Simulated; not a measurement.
# CaF6Pd, r2SCAN with spin-orbit coupling: a self-consistent calculation at fixed positions

Program: an electronic-structure code (development build), plane waves with its own PAW datasets. The cell is strained, with displaced atoms. It was generated, and needn't be a real material.

## Input

Lengths are in Å, energies in eV and positions fractional. Keys for the starting density, mixing and convergence are left out.

```yaml
crystal:
  lattice:
    - [2.554524, 4.333521, 0.048682]
    - [-2.51962, 4.313369, -0.046017]
    - [-2.442516, 1.432511, 4.824391]
  atoms:
    - { symbol: Ca, position: [0.491404, 0.018361, 0.490059] }
    - { symbol: F, position: [0.251627, 0.848144, 0.791499] }
    - { symbol: F, position: [0.91912, 0.447717, 0.781669] }
    - { symbol: F, position: [0.633184, 0.126267, 0.789081] }
    - { symbol: F, position: [0.751098, 0.144899, 0.203235] }
    - { symbol: F, position: [0.102321, 0.562045, 0.210351] }
    - { symbol: F, position: [0.367414, 0.878232, 0.203704] }
    - { symbol: Pd, position: [0.00435, 0.992928, 0.010614] }
kpoints:
  mp_grid: { grid: [4, 5, 4], shift: [0.5, 0.5, 0.5] }
magnetization:
  noncollinear: true
  spin_orbit: true
scf:
  occupations: { method: fermi_dirac, width: 0.0113 }
hamiltonian:
  pseudopotentials: { kind: paw_fr }
  xc: r2scan
basis:
  ecutwfc: 500
```

## Result

- Free energy: -13659.4252 eV per cell, -1707.4282 eV per atom (its zero depends on the PAW datasets)
- Energy extrapolated to zero smearing: -13659.4252 eV per cell
- Valence electrons: 70
- k-points at the start of the run: 40
- Spin: spinor wavefunctions, with every site's spin moment under 0.01 μB

Electrons near each atom are the smooth valence density's integral over a sphere (radii in Å: Ca 1.40, F 0.96, Pd 1.40). The spheres may overlap, only waves up to 11 Å⁻¹ are summed, and the values aren't ionic charges.

| Atom | Electrons |
|---|---|
| Ca 1 | 8.66 |
| F 2 | 6.79 |
| F 3 | 6.76 |
| F 4 | 6.77 |
| F 5 | 6.86 |
| F 6 | 6.87 |
| F 7 | 6.80 |
| Pd 8 | 19.26 |

Long-wave Fourier components of the smooth valence density, as its integral over the cell times exp(-iG·r), in electrons:

| h k l | d, Å | Re | Im |
|---|---|---|---|
| 0 0 1 | 4.869 | 16.9 | -1.14 |
| 1 0 0 | 4.242 | 8.79 | -1.44 |
| 1 1 0 | 4.145 | 9.84 | 1.49 |
| 0 1 1 | 4.142 | 11.6 | -0.15 |
| 0 1 0 | 3.796 | 24.1 | 0.20 |
| 1 1 1 | 3.721 | 25.3 | -1.01 |
| 1 0 -1 | 3.710 | 22.9 | -0.23 |
| 1 0 1 | 2.853 | 13.2 | -0.35 |
| 1 1 -1 | 2.789 | 12.7 | 1.04 |
| 0 1 2 | 2.757 | 13.7 | -1.31 |
| 1 -1 -1 | 2.536 | 0.57 | 1.11 |
| 2 1 0 | 2.514 | 0.53 | 0.08 |
| 1 2 1 | 2.497 | 1.23 | 0.31 |
| 0 1 -1 | 2.463 | 3.77 | 2.41 |

This state isn't known to be the ground state.
